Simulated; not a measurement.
# HfPtRu2Pd6, a composed functional +U: a self-consistent calculation at fixed positions

Program: an electronic-structure code (development build), plane waves with its own PAW datasets. The cell is a stack of two films. It was generated, and needn't be a real material.

## Input

Lengths are in Å, energies in eV and positions fractional. Keys for the starting density, mixing and convergence are left out.

```yaml
crystal:
  lattice:
    - [4.171528, -0.004839, -0.0016]
    - [0.004061, -3.491761, 0.010832]
    - [-0.004131, -0.033326, 10.744687]
  atoms:
    - { symbol: Hf, position: [0.539493, 0.853169, 0.110317], spin: 0.0 }
    - { symbol: Pt, position: [0.032425, 0.35852, 0.107873], spin: 0.0 }
    - { symbol: Ru, position: [0.947062, 0.067648, 0.885878], spin: 2.0 }
    - { symbol: Ru, position: [0.452093, 0.558383, 0.518716], spin: 2.0 }
    - { symbol: Pd, position: [0.447578, 0.069277, 0.354443], spin: 1.0 }
    - { symbol: Pd, position: [0.946257, 0.56378, 0.351347], spin: 1.0 }
    - { symbol: Pd, position: [0.951202, 0.55986, 0.704141], spin: 1.0 }
    - { symbol: Pd, position: [0.45501, 0.051637, 0.702506], spin: 1.0 }
    - { symbol: Pd, position: [0.458189, 0.569392, 0.874879], spin: 1.0 }
    - { symbol: Pd, position: [0.948351, 0.05361, 0.5342], spin: 1.0 }
kpoints:
  mp_grid: { grid: [4, 5, 2], shift: [0.0, 0.5, 0.5] }
magnetization:
  spin_polarized: true
scf:
  occupations: { method: gaussian, width: 0.1505 }
hamiltonian:
  pseudopotentials: { kind: paw }
  xc: { exchange: { b88: 0.37, rpw86: 0.63 }, correlation: pbesol }
  hubbard:
    projectors: all-electron-ortho-atomic
    sites:
      - { species: Pd, l: d, u_eff: 2.28 }
      - { species: Ru, l: d, u_eff: 1.12 }
basis:
  ecutwfc: 420
```

## Result

- Free energy: -82327.0968 eV per cell, -8232.7097 eV per atom (its zero depends on the PAW datasets)
- Energy extrapolated to zero smearing: -82327.0551 eV per cell
- Valence electrons: 184
- k-points at the start of the run: 20
- Spin: collinear
- Total spin moment of the cell: about 5.1 μB

Electrons near each atom are the smooth valence density's integral over a sphere (radii in Å: Hf 1.40, Pt 1.40, Ru 1.40, Pd 1.40). The spheres may overlap, only waves up to 11 Å⁻¹ are summed, and the values aren't ionic charges. The spin moments are the program's own, from other spheres that don't overlap.

| Atom | Electrons | Spin moment, μB |
|---|---|---|
| Hf 1 | 23.95 | -0.06 |
| Pt 2 | 17.13 | 0.08 |
| Ru 3 | 15.03 | 1.61 |
| Ru 4 | 15.17 | 1.94 |
| Pd 5 | 17.56 | 0.20 |
| Pd 6 | 17.46 | 0.16 |
| Pd 7 | 17.66 | 0.27 |
| Pd 8 | 17.64 | 0.26 |
| Pd 9 | 17.57 | 0.15 |
| Pd 10 | 17.67 | 0.26 |

Long-wave Fourier components of the smooth valence density, as its integral over the cell times exp(-iG·r), in electrons:

| h k l | d, Å | Re | Im |
|---|---|---|---|
| 0 0 1 | 10.745 | -6.64 | 6.57 |
| 0 0 2 | 5.372 | 1.91 | -4.81 |
| 1 0 0 | 4.171 | -6.94 | 3.97 |
| 1 0 -1 | 3.890 | -8.08 | -2.22 |
| 1 0 1 | 3.888 | -6.49 | 4.47 |
| 0 0 3 | 3.582 | -6.20 | -23.9 |
| 0 1 0 | 3.492 | 4.02 | 6.37 |
| 0 1 1 | 3.327 | 2.02 | 2.77 |
| 0 1 -1 | 3.315 | -2.55 | 7.52 |
| 1 0 -2 | 3.296 | -1.80 | -0.37 |
| 1 0 2 | 3.294 | 4.10 | 2.33 |
| 0 1 2 | 2.936 | 7.45 | -8.79 |
| 0 1 -2 | 2.919 | -0.85 | 7.75 |
| 1 0 -3 | 2.718 | 5.58 | -8.84 |

This state isn't known to be the ground state.
